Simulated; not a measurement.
# CaTiO3, r2SCAN with spin-orbit coupling: a self-consistent calculation at fixed positions

Program: an electronic-structure code (development build), plane waves with its own PAW datasets. The cell is strained, with displaced atoms. It was generated, and needn't be a real material.

## Input

Lengths are in Å, energies in eV and positions fractional. Keys for the starting density, mixing and convergence are left out.

```yaml
crystal:
  lattice:
    - [2.730784, 2.701199, -0.022384]
    - [2.703129, -2.673875, 0.0712]
    - [-0.034775, 0.065872, -3.814579]
  atoms:
    - { symbol: Ca, position: [0.507525, 0.519842, 0.013781] }
    - { symbol: Ti, position: [0.024143, 0.986535, 0.477426], spin: 1, spin_axis: [-0.00911, 0.01727, -0.99981] }
    - { symbol: O, position: [0.03326, 0.999206, 0.99405] }
    - { symbol: O, position: [0.493729, 0.007546, 0.499779] }
    - { symbol: O, position: [0.922471, 0.481, 0.534697] }
kpoints:
  mp_grid: { grid: [5, 5, 5], shift: [0.0, 0.5, 0.0] }
magnetization:
  noncollinear: true
  spin_orbit: true
scf:
  occupations: { method: fermi_dirac }
hamiltonian:
  pseudopotentials: { kind: paw_fr }
  xc: r2scan
basis:
  ecutwfc: 500
```

## Result

- Free energy: -6039.0869 eV per cell, -1207.8174 eV per atom (its zero depends on the PAW datasets)
- Energy extrapolated to zero smearing: -6039.0869 eV per cell
- Valence electrons: 40
- k-points at the start of the run: 125
- Spin: spinor wavefunctions, with every site's spin moment under 0.01 μB

Electrons near each atom are the smooth valence density's integral over a sphere (radii in Å: Ca 1.40, Ti 1.40, O 0.95). The spheres may overlap, only waves up to 11 Å⁻¹ are summed, and the values aren't ionic charges.

| Atom | Electrons |
|---|---|
| Ca 1 | 8.41 |
| Ti 2 | 12.41 |
| O 3 | 5.81 |
| O 4 | 5.81 |
| O 5 | 5.79 |

Long-wave Fourier components of the smooth valence density, as the integral over the cell of the density times exp(-iG·r), in electrons:

| h k l | d, Å | Re | Im |
|---|---|---|---|
| 1 0 0 | 3.841 | 6.09 | 0.18 |
| 0 0 1 | 3.812 | -6.70 | -0.48 |
| 0 1 0 | 3.800 | 6.91 | 0.71 |
| 0 1 -1 | 2.743 | -7.75 | 2.10 |
| 1 0 1 | 2.722 | -7.35 | -0.93 |
| 1 1 0 | 2.716 | 8.05 | -4.63 |
| 1 0 -1 | 2.690 | -6.23 | -1.88 |
| 1 -1 0 | 2.686 | 7.39 | -3.96 |
| 0 1 1 | 2.642 | -7.01 | -0.47 |
| 1 -1 1 | 2.233 | 9.21 | 0.69 |
| 1 1 -1 | 2.232 | 8.18 | 2.53 |
| 1 1 1 | 2.193 | 8.66 | -0.71 |
| 1 -1 -1 | 2.161 | 8.54 | 3.93 |
| 2 0 0 | 1.920 | 14.8 | -0.19 |

This state isn't known to be the ground state.
